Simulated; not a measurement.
# P4Nb4Zr4, a composed functional: a self-consistent calculation at fixed positions

Program: an electronic-structure code (development build), plane waves with its own PAW datasets. The cell matches entry 1541205 of the Crystallography Open Database, at 0.992 times its volume per atom.

## Input

Lengths are in Å, energies in eV and positions fractional. Keys for the starting density, mixing and convergence are left out.

```yaml
crystal:
  lattice:
    - [6.86690085, 0.0, 0.0]
    - [0.0, 3.5606448, 0.0]
    - [0.0, 0.0, 8.3137556]
  atoms:
    - { symbol: P, position: [0.2622, 0.25, 0.6426] }
    - { symbol: P, position: [0.2378, 0.75, 0.1426] }
    - { symbol: P, position: [0.7622, 0.25, 0.8574] }
    - { symbol: P, position: [0.7378, 0.75, 0.3574] }
    - { symbol: Nb, position: [0.13994, 0.25, 0.93965] }
    - { symbol: Nb, position: [0.36006, 0.75, 0.43965] }
    - { symbol: Nb, position: [0.63994, 0.25, 0.56035] }
    - { symbol: Nb, position: [0.86006, 0.75, 0.06035] }
    - { symbol: Zr, position: [0.0332, 0.25, 0.33141] }
    - { symbol: Zr, position: [0.4668, 0.75, 0.83141] }
    - { symbol: Zr, position: [0.5332, 0.25, 0.16859] }
    - { symbol: Zr, position: [0.9668, 0.75, 0.66859] }
kpoints:
  mp_grid: { grid: [3, 5, 2], shift: [0.0, 0.0, 0.5] }
magnetization:
  spin_polarized: false
scf:
  occupations: { method: fermi_dirac }
  lower_state_search: "off"
hamiltonian:
  pseudopotentials: { kind: paw }
  xc: { exchange: { rpbe: 0.24, pbe: 0.76 }, correlation: pbesol }
basis:
  ecutwfc: 420
```

## Result

- Free energy: -38066.4241 eV per cell, -3172.2020 eV per atom (its zero depends on the PAW datasets)
- Energy extrapolated to zero smearing: -38066.3347 eV per cell
- Valence electrons: 120
- k-points at the start of the run: 6
- Spin: not polarised

Electrons near each atom are the smooth valence density's integral over a sphere (radii in Å: P 1.39, Nb 1.40, Zr 1.40). The spheres may overlap, only waves up to 11 Å⁻¹ are summed, and the values aren't ionic charges.

| Atom | Electrons |
|---|---|
| P 1 | 5.01 |
| P 2 | 5.01 |
| P 3 | 5.01 |
| P 4 | 5.01 |
| Nb 5 | 11.60 |
| Nb 6 | 11.60 |
| Nb 7 | 11.60 |
| Nb 8 | 11.60 |
| Zr 9 | 10.15 |
| Zr 10 | 10.15 |
| Zr 11 | 10.15 |
| Zr 12 | 10.15 |

Long-wave Fourier components of the smooth valence density, as its integral over the cell times exp(-iG·r), in electrons:

| h k l | d, Å | Re | Im |
|---|---|---|---|
| 1 0 1 | 5.294 | 7.41 | 0.00 |
| 1 0 -1 | 5.294 | 7.41 | 0.00 |
| 0 0 2 | 4.157 | 7.10 | 0.00 |
| 1 0 2 | 3.556 | 12.7 | 0.00 |
| 1 0 -2 | 3.556 | -12.7 | 0.00 |
| 2 0 0 | 3.433 | 10.1 | 0.00 |
| 0 1 1 | 3.273 | -5.10 | 0.00 |
| 0 1 -1 | 3.273 | 5.10 | 0.00 |
| 2 0 1 | 3.174 | 0.61 | 0.00 |
| 2 0 -1 | 3.174 | -0.61 | 0.00 |
| 1 1 1 | 2.955 | -12.5 | 0.00 |
| 1 1 -1 | 2.955 | -12.5 | 0.00 |
| 1 -1 1 | 2.955 | 12.5 | 0.00 |
| 1 -1 -1 | 2.955 | 12.5 | 0.00 |

This state isn't known to be the ground state.
